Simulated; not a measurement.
# As4Au4Na8, a composed functional: a self-consistent calculation at fixed positions

Program: an electronic-structure code (development build), plane waves with its own PAW datasets. The cell is a slab in vacuum. It was generated, and needn't be a real material.

## Input

Lengths are in Å, energies in eV and positions fractional. Keys for the starting density, mixing and convergence are left out.

```yaml
crystal:
  lattice:
    - [5.807352, 0.0, 0.0]
    - [0.014185, 5.667941, 0.0]
    - [0.0, 0.0, 20.093291]
  atoms:
    - { symbol: As, position: [0.818836, 0.748967, 0.028019] }
    - { symbol: As, position: [0.012948, 0.76801, 0.310408] }
    - { symbol: As, position: [0.345323, 0.25295, 0.192465] }
    - { symbol: As, position: [0.548979, 0.257958, 0.476755] }
    - { symbol: Au, position: [0.585563, 0.998316, 0.108491] }
    - { symbol: Au, position: [0.7802, 0.001995, 0.393752] }
    - { symbol: Au, position: [0.569319, 0.505973, 0.109585] }
    - { symbol: Au, position: [0.783676, 0.509936, 0.389668] }
    - { symbol: Na, position: [0.096313, 0.753498, 0.155787] }
    - { symbol: Na, position: [0.296787, 0.76176, 0.439629] }
    - { symbol: Na, position: [0.055006, 0.259736, 0.062326] }
    - { symbol: Na, position: [0.263811, 0.258552, 0.348244] }
    - { symbol: Na, position: [0.838859, 0.262961, 0.246449] }
    - { symbol: Na, position: [0.043015, 0.258116, 0.530119] }
    - { symbol: Na, position: [0.518201, 0.748206, 0.25489] }
    - { symbol: Na, position: [0.730102, 0.754897, 0.53781] }
kpoints:
  mp_grid: { grid: [3, 3, 1], shift: [0.5, 0.0, 0.0] }
magnetization:
  spin_polarized: false
scf:
  occupations: { method: fermi_dirac, width: 0.0295 }
  lower_state_search: "off"
hamiltonian:
  pseudopotentials: { kind: paw }
  xc: { exchange: { pbe: 0.57, b88: 0.43 }, correlation: vwn5 }
basis:
  ecutwfc: 420
```

## Result

- Free energy: -84634.7411 eV per cell, -5289.6713 eV per atom (its zero depends on the PAW datasets)
- Energy extrapolated to zero smearing: -84634.7232 eV per cell
- Valence electrons: 208
- k-points at the start of the run: 5
- Spin: not polarised

Electrons near each atom are the smooth valence density's integral over a sphere (radii in Å: As 1.40, Au 1.40, Na 1.40). The spheres may overlap, only waves up to 11 Å⁻¹ are summed, and the values aren't ionic charges.

| Atom | Electrons |
|---|---|
| As 1 | 13.96 |
| As 2 | 14.13 |
| As 3 | 14.10 |
| As 4 | 14.05 |
| Au 5 | 17.86 |
| Au 6 | 17.93 |
| Au 7 | 17.87 |
| Au 8 | 17.91 |
| Na 9 | 8.25 |
| Na 10 | 8.24 |
| Na 11 | 8.19 |
| Na 12 | 8.24 |
| Na 13 | 8.24 |
| Na 14 | 8.22 |
| Na 15 | 8.24 |
| Na 16 | 8.21 |

Long-wave Fourier components of the smooth valence density, as its integral over the cell times exp(-iG·r), in electrons:

| h k l | d, Å | Re | Im |
|---|---|---|---|
| 0 0 1 | 20.093 | -18.0 | -115 |
| 0 0 2 | 10.047 | 25.6 | -7.30 |
| 0 0 3 | 6.698 | -14.2 | -54.3 |
| 1 0 0 | 5.807 | -10.1 | 42.7 |
| 0 1 0 | 5.668 | -0.51 | 1.56 |
| 1 0 1 | 5.579 | 3.29 | 0.18 |
| 1 0 -1 | 5.579 | -23.5 | -15.3 |
| 0 1 1 | 5.455 | 0.14 | 10.9 |
| 0 1 -1 | 5.455 | -1.68 | 10.5 |
| 1 0 2 | 5.028 | -13.8 | 53.0 |
| 1 0 -2 | 5.028 | 5.95 | 1.82 |
| 0 0 4 | 5.023 | -20.7 | -12.0 |
| 0 1 2 | 4.936 | -5.56 | 1.04 |
| 0 1 -2 | 4.936 | 5.87 | -1.21 |

This state isn't known to be the ground state.
